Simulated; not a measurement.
# AgLa2Sb4, r2SCAN: a self-consistent calculation at fixed positions

Program: an electronic-structure code (development build), plane waves with its own PAW datasets. The cell is a crystal's, with a point defect. It was generated, and needn't be a real material.

## Input

Lengths are in Å, energies in eV and positions fractional. Keys for the starting density, mixing and convergence are left out.

```yaml
crystal:
  lattice:
    - [4.423995, -0.001035, 0.003182]
    - [-0.001035, 4.427338, 0.002134]
    - [0.007875, 0.005281, 10.950411]
  atoms:
    - { symbol: Ag, position: [0.739062, 0.257102, 0.006603] }
    - { symbol: La, position: [0.234735, 0.262652, 0.768018] }
    - { symbol: La, position: [0.691377, 0.775215, 0.240276] }
    - { symbol: Sb, position: [0.309256, 0.244603, 0.322714] }
    - { symbol: Sb, position: [0.739169, 0.731503, 0.673572] }
    - { symbol: Sb, position: [0.746966, 0.217048, 0.50166] }
    - { symbol: Sb, position: [0.194111, 0.717279, 0.490014] }
kpoints:
  mp_grid: { grid: [4, 4, 2], shift: [0.5, 0.0, 0.0] }
magnetization:
  spin_polarized: false
scf:
  occupations: { method: fermi_dirac, width: 0.0783 }
  lower_state_search: "off"
hamiltonian:
  pseudopotentials: { kind: paw }
  xc: r2scan
basis:
  ecutwfc: 500
```

## Result

- Free energy: -46128.7633 eV per cell, -6589.8233 eV per atom (its zero depends on the PAW datasets)
- Energy extrapolated to zero smearing: -46128.7276 eV per cell
- Valence electrons: 101
- k-points at the start of the run: 16
- Spin: not polarised

Electrons near each atom are the smooth valence density's integral over a sphere (radii in Å: Ag 1.40, La 1.40, Sb 1.40). The spheres may overlap, only waves up to 11 Å⁻¹ are summed, and the values aren't ionic charges.

| Atom | Electrons |
|---|---|
| Ag 1 | 17.97 |
| La 2 | 8.15 |
| La 3 | 8.27 |
| Sb 4 | 13.41 |
| Sb 5 | 13.31 |
| Sb 6 | 13.24 |
| Sb 7 | 13.23 |

Long-wave Fourier components of the smooth valence density, as its integral over the cell times exp(-iG·r), in electrons:

| h k l | d, Å | Re | Im |
|---|---|---|---|
| 0 0 1 | 10.950 | -21.3 | -1.71 |
| 0 0 2 | 5.475 | 11.3 | 0.36 |
| 0 1 0 | 4.427 | -1.11 | -15.8 |
| 1 0 0 | 4.424 | -4.11 | 16.7 |
| 0 1 1 | 4.106 | -7.93 | -18.4 |
| 1 0 1 | 4.104 | -10.2 | 19.1 |
| 0 1 -1 | 4.103 | 7.40 | -12.9 |
| 1 0 -1 | 4.100 | 5.10 | 8.05 |
| 0 0 3 | 3.650 | 11.7 | -2.45 |
| 0 1 2 | 3.444 | 14.3 | -12.6 |
| 1 0 2 | 3.443 | 25.5 | 13.1 |
| 0 1 -2 | 3.441 | -15.3 | -14.3 |
| 1 0 -2 | 3.439 | -13.1 | 16.1 |
| 1 -1 0 | 3.130 | -5.57 | -2.31 |

This state isn't known to be the ground state.
